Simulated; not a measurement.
# Si2As6, a composed functional: a self-consistent calculation at fixed positions

Program: an electronic-structure code (development build), plane waves with its own PAW datasets. The cell is a known structure type with other elements put in, then strained and with its atoms displaced. It was generated, and needn't be a real material.

## Input

Lengths are in Å, energies in eV and positions fractional. Keys for the starting density, mixing and convergence are left out.

```yaml
crystal:
  lattice:
    - [3.32324, -0.00809, -0.003849]
    - [1.674655, -5.348402, -0.001611]
    - [0.009668, 0.000488, -8.317072]
  atoms:
    - { symbol: Si, position: [0.736135, 0.557594, 0.735616] }
    - { symbol: Si, position: [0.279368, 0.487121, 0.248884] }
    - { symbol: As, position: [0.409161, 0.140186, 0.718214] }
    - { symbol: As, position: [0.609465, 0.84271, 0.262213] }
    - { symbol: As, position: [0.1418, 0.728106, 0.938211] }
    - { symbol: As, position: [0.839, 0.276222, 0.428708] }
    - { symbol: As, position: [0.852081, 0.231233, 0.05395] }
    - { symbol: As, position: [0.13925, 0.73261, 0.582856] }
kpoints:
  mp_grid: { grid: [6, 4, 2], shift: [0.5, 0.5, 0.5] }
magnetization:
  spin_polarized: false
scf:
  occupations: { method: fermi_dirac, width: 0.0287 }
  lower_state_search: "off"
hamiltonian:
  pseudopotentials: { kind: paw }
  xc: { exchange: { b88: 0.25, pbe: 0.75 }, correlation: vwn5 }
basis:
  ecutwfc: 420
```

## Result

- Free energy: -30671.9643 eV per cell, -3833.9955 eV per atom (its zero depends on the PAW datasets)
- Energy extrapolated to zero smearing: -30671.9584 eV per cell
- Valence electrons: 98
- k-points at the start of the run: 24
- Spin: not polarised

Electrons near each atom are the smooth valence density's integral over a sphere (radii in Å: Si 1.40, As 1.40). The spheres may overlap, only waves up to 11 Å⁻¹ are summed, and the values aren't ionic charges.

| Atom | Electrons |
|---|---|
| Si 1 | 3.67 |
| Si 2 | 3.48 |
| As 3 | 13.84 |
| As 4 | 13.95 |
| As 5 | 13.95 |
| As 6 | 13.99 |
| As 7 | 13.83 |
| As 8 | 14.24 |

Long-wave Fourier components of the smooth valence density, as its integral over the cell times exp(-iG·r), in electrons:

| h k l | d, Å | Re | Im |
|---|---|---|---|
| 0 0 1 | 8.317 | -2.75 | 1.29 |
| 0 1 0 | 5.344 | 6.44 | 1.63 |
| 0 1 -1 | 4.496 | 2.32 | 0.94 |
| 0 1 1 | 4.496 | -0.56 | 1.25 |
| 0 0 2 | 4.159 | 4.41 | -3.30 |
| 0 1 -2 | 3.282 | -9.98 | 0.13 |
| 0 1 2 | 3.282 | -12.2 | -7.15 |
| 1 1 0 | 3.178 | 11.0 | 3.16 |
| 1 0 0 | 3.169 | 7.77 | 2.05 |
| 1 1 1 | 2.971 | -10.4 | 1.17 |
| 1 1 -1 | 2.966 | 19.1 | 1.75 |
| 1 0 1 | 2.963 | 25.9 | 0.73 |
| 1 0 -1 | 2.959 | -19.2 | -1.00 |
| 0 0 3 | 2.772 | 14.3 | 2.39 |

This state isn't known to be the ground state.
